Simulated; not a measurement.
# EuSn2Ag2, PBE: a self-consistent calculation at fixed positions

Program: an electronic-structure code (development build), plane waves with its own PAW datasets. The cell is a known structure type with other elements put in, then strained and with its atoms displaced. It was generated, and needn't be a real material.

## Input

Lengths are in Å, energies in eV and positions fractional. Keys for the starting density, mixing and convergence are left out.

```yaml
crystal:
  lattice:
    - [-0.067836, 4.451057, -0.020713]
    - [4.704878, -0.067836, 0.032976]
    - [2.277107, 2.217623, -5.994191]
  atoms:
    - { symbol: Eu, position: [0.006546, 0.025228, 0.997548] }
    - { symbol: Sn, position: [0.397019, 0.372584, 0.228005] }
    - { symbol: Sn, position: [0.616643, 0.622177, 0.757192] }
    - { symbol: Ag, position: [0.763381, 0.256133, 0.499784] }
    - { symbol: Ag, position: [0.251079, 0.747545, 0.512134] }
kpoints:
  mp_grid: { grid: [4, 4, 3], shift: [0.0, 0.0, 0.5] }
magnetization:
  spin_polarized: false
scf:
  occupations: { method: fermi_dirac }
  lower_state_search: "off"
hamiltonian:
  pseudopotentials: { kind: paw }
  xc: pbe
basis:
  ecutwfc: 420
```

## Result

- Free energy: -35990.9091 eV per cell, -7198.1818 eV per atom (its zero depends on the PAW datasets)
- Energy extrapolated to zero smearing: -35990.4446 eV per cell
- Valence electrons: 83
- k-points at the start of the run: 26
- Spin: not polarised

Electrons near each atom are the smooth valence density's integral over a sphere (radii in Å: Eu 1.40, Sn 1.40, Ag 1.40). The spheres may overlap, only waves up to 11 Å⁻¹ are summed, and the values aren't ionic charges.

| Atom | Electrons |
|---|---|
| Eu 1 | 14.65 |
| Sn 2 | 12.32 |
| Sn 3 | 12.38 |
| Ag 4 | 18.10 |
| Ag 5 | 18.11 |

Long-wave Fourier components of the smooth valence density, as its integral over the cell times exp(-iG·r), in electrons:

| h k l | d, Å | Re | Im |
|---|---|---|---|
| 0 0 1 | 6.000 | -17.5 | 1.59 |
| 0 1 0 | 4.399 | -3.49 | -2.24 |
| 0 1 1 | 4.358 | -4.22 | -2.79 |
| 1 0 1 | 4.184 | -2.36 | -0.36 |
| 1 0 0 | 4.160 | -2.55 | 0.13 |
| 1 -1 0 | 3.281 | 0.84 | 1.09 |
| 1 1 1 | 3.186 | 0.78 | 0.98 |
| 0 1 -1 | 3.068 | 21.9 | -1.99 |
| 0 1 2 | 3.026 | 20.1 | -0.34 |
| 0 0 2 | 3.000 | 18.7 | -3.09 |
| 1 0 2 | 2.987 | 19.0 | 0.55 |
| 1 0 -1 | 2.962 | 16.5 | -1.33 |
| 1 -1 1 | 2.898 | 33.7 | -0.52 |
| 1 -1 -1 | 2.860 | 36.3 | 0.72 |

This state isn't known to be the ground state.
